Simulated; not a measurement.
# S2NaLu, PBE: a self-consistent calculation at fixed positions

Program: an electronic-structure code (development build), plane waves with its own PAW datasets. The cell is a crystal's, with a point defect. It was generated, and needn't be a real material.

## Input

Lengths are in Å, energies in eV and positions fractional. Keys for the starting density, mixing and convergence are left out.

```yaml
crystal:
  lattice:
    - [3.914923, 0.001366, -0.004565]
    - [-1.956279, 3.438637, 0.019621]
    - [-0.008551, -2.258831, 6.655545]
  atoms:
    - { symbol: S, position: [0.512403, 0.013048, 0.499753] }
    - { symbol: Na, position: [0.962028, 0.984628, 0.999643] }
    - { symbol: S, position: [0.197813, 0.424532, 0.748377] }
    - { symbol: Lu, position: [0.771553, 0.562555, 0.296272] }
kpoints:
  mp_grid: { grid: [5, 6, 3], shift: [0.5, 0.5, 0.0] }
magnetization:
  spin_polarized: false
scf:
  occupations: { method: fermi_dirac, width: 0.0824 }
  lower_state_search: "off"
hamiltonian:
  pseudopotentials: { kind: paw }
  xc: pbe
basis:
  ecutwfc: 420
```

## Result

- Free energy: -18023.4765 eV per cell, -4505.8691 eV per atom (its zero depends on the PAW datasets)
- Energy extrapolated to zero smearing: -18023.4532 eV per cell
- Valence electrons: 46
- k-points at the start of the run: 45
- Spin: not polarised

Electrons near each atom are the smooth valence density's integral over a sphere (radii in Å: S 1.32, Na 1.40, Lu 1.40). The spheres may overlap, only waves up to 11 Å⁻¹ are summed, and the values aren't ionic charges.

| Atom | Electrons |
|---|---|
| S 1 | 5.33 |
| Na 2 | 8.44 |
| S 3 | 5.10 |
| Lu 4 | 22.86 |

Long-wave Fourier components of the smooth valence density, as its integral over the cell times exp(-iG·r), in electrons:

| h k l | d, Å | Re | Im |
|---|---|---|---|
| 0 0 1 | 6.667 | -3.40 | -16.5 |
| 0 1 -1 | 3.384 | 0.47 | -14.4 |
| 1 -1 0 | 3.357 | 8.79 | -13.4 |
| 1 0 0 | 3.357 | 7.06 | 16.8 |
| 0 0 2 | 3.333 | -8.37 | 10.3 |
| 0 1 0 | 3.262 | -9.38 | 6.03 |
| 1 0 -1 | 3.219 | -10.8 | -2.45 |
| 1 -1 1 | 3.213 | -11.0 | 2.11 |
| 1 -1 -1 | 2.822 | 25.1 | 9.10 |
| 0 1 -2 | 2.820 | 27.0 | 4.42 |
| 1 0 1 | 2.817 | 25.9 | -4.65 |
| 0 1 1 | 2.621 | 15.1 | 11.2 |
| 1 0 -2 | 2.588 | 10.4 | -10.7 |
| 1 -1 2 | 2.582 | 8.98 | 13.8 |

This state isn't known to be the ground state.
